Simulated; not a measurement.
# As2EuOs2, PBE: a self-consistent calculation at fixed positions

Program: an electronic-structure code (development build), plane waves with its own PAW datasets. The cell is a known structure type with other elements put in, then strained and with its atoms displaced. It was generated, and needn't be a real material.

## Input

Lengths are in Å, energies in eV and positions fractional. Keys for the starting density, mixing and convergence are left out.

```yaml
crystal:
  lattice:
    - [2.063615, 3.54587, 0.022484]
    - [-2.130088, 3.584249, 0.005921]
    - [0.027915, 0.027639, 7.090431]
  atoms:
    - { symbol: As, position: [0.359616, 0.32252, 0.263786] }
    - { symbol: As, position: [0.712491, 0.626867, 0.73531] }
    - { symbol: Eu, position: [0.902059, 0.059334, 0.980587] }
    - { symbol: Os, position: [0.324947, 0.403497, 0.619494] }
    - { symbol: Os, position: [0.741264, 0.598358, 0.368949] }
kpoints:
  mp_grid: { grid: [5, 5, 3], shift: [0.0, 0.0, 0.5] }
magnetization:
  spin_polarized: false
scf:
  occupations: { method: fermi_dirac }
  lower_state_search: "off"
hamiltonian:
  pseudopotentials: { kind: paw }
  xc: pbe
basis:
  ecutwfc: 420
```

## Result

- Free energy: -41241.0156 eV per cell, -8248.2031 eV per atom (its zero depends on the PAW datasets)
- Energy extrapolated to zero smearing: -41240.5722 eV per cell
- Valence electrons: 79
- k-points at the start of the run: 38
- Spin: not polarised

Electrons near each atom are the smooth valence density's integral over a sphere (radii in Å: As 1.40, Eu 1.40, Os 1.40). The spheres may overlap, only waves up to 11 Å⁻¹ are summed, and the values aren't ionic charges.

| Atom | Electrons |
|---|---|
| As 1 | 14.51 |
| As 2 | 14.59 |
| Eu 3 | 14.80 |
| Os 4 | 14.91 |
| Os 5 | 14.86 |

Long-wave Fourier components of the smooth valence density, as its integral over the cell times exp(-iG·r), in electrons:

| h k l | d, Å | Re | Im |
|---|---|---|---|
| 0 0 1 | 7.090 | -7.83 | 1.10 |
| 0 1 0 | 3.644 | -20.0 | -6.07 |
| 1 0 0 | 3.585 | -6.01 | 9.85 |
| 1 1 0 | 3.564 | -6.85 | 4.93 |
| 0 0 2 | 3.545 | -11.3 | 2.53 |
| 0 1 -1 | 3.245 | 30.3 | -2.21 |
| 0 1 1 | 3.237 | 13.2 | -4.58 |
| 1 0 1 | 3.214 | 6.68 | 8.00 |
| 1 1 1 | 3.195 | 20.4 | 3.86 |
| 1 0 -1 | 3.186 | 18.3 | 2.82 |
| 1 1 -1 | 3.175 | 9.52 | -1.88 |
| 0 1 -2 | 2.545 | 22.7 | -4.18 |
| 0 1 2 | 2.537 | 12.2 | 0.49 |
| 1 0 2 | 2.535 | 1.46 | 5.79 |

This state isn't known to be the ground state.
